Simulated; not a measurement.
# N6Li2Nb2, a composed functional: a self-consistent calculation at fixed positions

Program: an electronic-structure code (development build), plane waves with its own PAW datasets. The cell is a known structure type with other elements put in, at an estimated volume. It was generated, and needn't be a real material.

## Input

Lengths are in Å, energies in eV and positions fractional. Keys for the starting density, mixing and convergence are left out.

```yaml
crystal:
  lattice:
    - [2.63389376, 4.56203257, 0.0]
    - [-2.63389376, 4.56203257, 0.0]
    - [0.0, -3.04135505, 4.73254083]
  atoms:
    - { symbol: "N", position: [0.12973, 0.38053, 0.24999] }
    - { symbol: "N", position: [0.73973, 0.12973, 0.24999] }
    - { symbol: "N", position: [0.38053, 0.73973, 0.24999] }
    - { symbol: "N", position: [0.23973, 0.88053, 0.74999] }
    - { symbol: "N", position: [0.88053, 0.62973, 0.74999] }
    - { symbol: "N", position: [0.62973, 0.23973, 0.74999] }
    - { symbol: Li, position: [0.3014, 0.3014, 0.9042] }
    - { symbol: Li, position: [0.8014, 0.8014, 0.4042] }
    - { symbol: Nb, position: [0.0198, 0.0198, 0.0594] }
    - { symbol: Nb, position: [0.5198, 0.5198, 0.5594] }
kpoints:
  mp_grid: { grid: [4, 4, 4], shift: [0.0, 0.0, 0.5] }
magnetization:
  spin_polarized: false
scf:
  occupations: { method: fermi_dirac }
  lower_state_search: "off"
hamiltonian:
  pseudopotentials: { kind: paw }
  xc: { exchange: r2scan, correlation: pbe }
basis:
  ecutwfc: 500
```

## Result

- Free energy: -11842.4656 eV per cell, -1184.2466 eV per atom (its zero depends on the PAW datasets)
- Energy extrapolated to zero smearing: -11842.2927 eV per cell
- Valence electrons: 62
- k-points at the start of the run: 10
- Spin: not polarised

Electrons near each atom are the smooth valence density's integral over a sphere (radii in Å: N 1.02, Li 1.40, Nb 1.40). The spheres may overlap, only waves up to 11 Å⁻¹ are summed, and the values aren't ionic charges.

| Atom | Electrons |
|---|---|
| N 1 | 4.78 |
| N 2 | 4.78 |
| N 3 | 4.78 |
| N 4 | 4.78 |
| N 5 | 4.78 |
| N 6 | 4.78 |
| Li 7 | 3.18 |
| Li 8 | 3.18 |
| Nb 9 | 12.09 |
| Nb 10 | 12.09 |

Long-wave Fourier components of the smooth valence density, as its integral over the cell times exp(-iG·r), in electrons:

| h k l | d, Å | Re | Im |
|---|---|---|---|
| 0 1 -1 | 3.838 | 16.0 | 0.71 |
| 1 0 -1 | 3.838 | 16.0 | 0.71 |
| 1 1 0 | 3.838 | 16.0 | -0.71 |
| 0 1 1 | 2.801 | 9.22 | -8.72 |
| 1 0 1 | 2.801 | 9.22 | -8.72 |
| 1 1 -2 | 2.801 | 9.22 | 8.72 |
| 1 2 -1 | 2.634 | 6.42 | 0.00 |
| 1 -1 0 | 2.634 | 6.42 | 0.00 |
| 2 1 -1 | 2.634 | 6.42 | 0.00 |
| 0 0 2 | 2.366 | -7.45 | -3.70 |
| 1 2 0 | 2.301 | 12.3 | 0.03 |
| 1 2 -2 | 2.301 | -12.3 | 0.03 |
| 1 -1 1 | 2.301 | 12.3 | 0.03 |
| 1 -1 -1 | 2.301 | -12.3 | 0.03 |

This state isn't known to be the ground state.
